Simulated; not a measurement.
# Ba2Co2S4, r2SCAN: a self-consistent calculation at fixed positions

Program: an electronic-structure code (development build), plane waves with its own PAW datasets. The cell matches entry 1005029 of the Crystallography Open Database, at 1.031 times its volume per atom.

## Input

Lengths are in Å, energies in eV and positions fractional. Keys for the starting density, mixing and convergence are left out.

```yaml
crystal:
  lattice:
    - [4.61419056, 0.0, 0.0]
    - [0.0, 4.61419056, 0.0]
    - [0.0, 0.0, 9.03241943]
  atoms:
    - { symbol: Ba, position: [0.25, 0.25, 0.6975] }
    - { symbol: Ba, position: [0.75, 0.75, 0.3025] }
    - { symbol: Co, position: [0.25, 0.25, 0.0933] }
    - { symbol: Co, position: [0.75, 0.75, 0.9067] }
    - { symbol: S, position: [0.25, 0.25, 0.3488] }
    - { symbol: S, position: [0.75, 0.75, 0.6512] }
    - { symbol: S, position: [0.75, 0.25, 0.0] }
    - { symbol: S, position: [0.25, 0.75, 0.0] }
kpoints:
  mp_grid: { grid: [4, 4, 2], shift: [0.0, 0.0, 0.5] }
magnetization:
  spin_polarized: false
scf:
  occupations: { method: fermi_dirac }
hamiltonian:
  pseudopotentials: { kind: paw }
  xc: r2scan
basis:
  ecutwfc: 500
```

## Result

- Free energy: -25824.8441 eV per cell, -3228.1055 eV per atom (its zero depends on the PAW datasets)
- Energy extrapolated to zero smearing: -25824.7196 eV per cell
- Valence electrons: 78
- k-points at the start of the run: 6
- Spin: not polarised

Electrons near each atom are the smooth valence density's integral over a sphere (radii in Å: Ba 1.40, Co 1.39, S 1.32). The spheres may overlap, only waves up to 11 Å⁻¹ are summed, and the values aren't ionic charges.

| Atom | Electrons |
|---|---|
| Ba 1 | 7.32 |
| Ba 2 | 7.32 |
| Co 3 | 16.50 |
| Co 4 | 16.50 |
| S 5 | 5.35 |
| S 6 | 5.35 |
| S 7 | 5.32 |
| S 8 | 5.32 |

Long-wave Fourier components of the smooth valence density, as its integral over the cell times exp(-iG·r), in electrons:

| h k l | d, Å | Re | Im |
|---|---|---|---|
| 0 0 1 | 9.032 | 26.1 | 0.00 |
| 0 0 2 | 4.516 | 7.71 | 0.00 |
| 0 1 1 | 4.109 | -12.3 | 0.00 |
| 0 1 -1 | 4.109 | 12.3 | 0.00 |
| 1 0 1 | 4.109 | -12.3 | 0.00 |
| 1 0 -1 | 4.109 | 12.3 | 0.00 |
| 1 1 0 | 3.263 | -34.2 | 0.00 |
| 1 -1 0 | 3.263 | 34.2 | 0.00 |
| 0 1 2 | 3.228 | -23.0 | 0.00 |
| 0 1 -2 | 3.228 | 23.0 | 0.00 |
| 1 0 2 | 3.228 | -23.0 | 0.00 |
| 1 0 -2 | 3.228 | 23.0 | 0.00 |
| 1 1 1 | 3.069 | -10.2 | 0.00 |
| 1 1 -1 | 3.069 | -10.2 | 0.00 |

This state isn't known to be the ground state.
